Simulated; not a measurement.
# Mo2O6Y2, r2SCAN: a self-consistent calculation at fixed positions

Program: an electronic-structure code (development build), plane waves with its own PAW datasets. The cell is a known structure type with other elements put in, at an estimated volume. It was generated, and needn't be a real material.

## Input

Lengths are in Å, energies in eV and positions fractional. Keys for the starting density, mixing and convergence are left out.

```yaml
crystal:
  lattice:
    - [0.0, 4.1231681, 4.1231681]
    - [4.1231681, 0.0, 4.1231681]
    - [4.1231681, 4.1231681, 0.0]
  atoms:
    - { symbol: Mo, position: [0.0, 0.0, 0.0], spin: 3.0 }
    - { symbol: Mo, position: [0.5, 0.5, 0.5], spin: -3.0 }
    - { symbol: O, position: [0.75, 0.25, 0.25] }
    - { symbol: O, position: [0.25, 0.75, 0.75] }
    - { symbol: O, position: [0.25, 0.75, 0.25] }
    - { symbol: O, position: [0.75, 0.25, 0.75] }
    - { symbol: O, position: [0.25, 0.25, 0.75] }
    - { symbol: O, position: [0.75, 0.75, 0.25] }
    - { symbol: "Y", position: [0.25, 0.25, 0.25] }
    - { symbol: "Y", position: [0.75, 0.75, 0.75] }
kpoints:
  mp_grid: { grid: [4, 4, 4], shift: [0.0, 0.0, 0.0] }
magnetization:
  spin_polarized: true
scf:
  occupations: { method: fermi_dirac, width: 0.0149 }
hamiltonian:
  pseudopotentials: { kind: paw }
  xc: r2scan
basis:
  ecutwfc: 500
```

## Result

- Free energy: -21073.2281 eV per cell, -2107.3228 eV per atom (its zero depends on the PAW datasets)
- Energy extrapolated to zero smearing: -21073.2268 eV per cell
- Valence electrons: 86
- k-points at the start of the run: 8
- Spin: collinear
- Total spin moment of the cell: about 0.0 μB

Electrons near each atom are the smooth valence density's integral over a sphere (radii in Å: Mo 1.40, O 0.95, Y 1.40). The spheres may overlap, only waves up to 11 Å⁻¹ are summed, and the values aren't ionic charges. The spin moments are the program's own, from other spheres that don't overlap.

| Atom | Electrons | Spin moment, μB |
|---|---|---|
| Mo 1 | 13.02 | 1.36 |
| Mo 2 | 13.02 | -1.36 |
| O 3 | 5.71 | 0.00 |
| O 4 | 5.71 | 0.00 |
| O 5 | 5.71 | 0.00 |
| O 6 | 5.71 | 0.00 |
| O 7 | 5.71 | 0.00 |
| O 8 | 5.71 | 0.00 |
| Y 9 | 8.45 | 0.00 |
| Y 10 | 8.45 | 0.00 |

Long-wave Fourier components of the smooth valence density, as its integral over the cell times exp(-iG·r), in electrons:

| h k l | d, Å | Re | Im |
|---|---|---|---|
| 0 1 1 | 4.123 | 16.6 | 0.00 |
| 1 0 1 | 4.123 | 16.6 | 0.00 |
| 1 1 0 | 4.123 | 16.6 | 0.00 |
| 0 1 -1 | 2.916 | 15.9 | 0.00 |
| 1 0 -1 | 2.916 | 15.9 | 0.00 |
| 1 1 2 | 2.916 | 15.9 | 0.00 |
| 1 -1 0 | 2.916 | 15.9 | 0.00 |
| 1 2 1 | 2.916 | 15.9 | 0.00 |
| 2 1 1 | 2.916 | 15.9 | 0.00 |
| 0 0 2 | 2.381 | -18.4 | 0.00 |
| 0 2 0 | 2.381 | -18.4 | 0.00 |
| 2 0 0 | 2.381 | -18.4 | 0.00 |
| 2 2 2 | 2.381 | -18.4 | 0.00 |
| 0 2 2 | 2.062 | 34.1 | 0.00 |

This state isn't known to be the ground state.
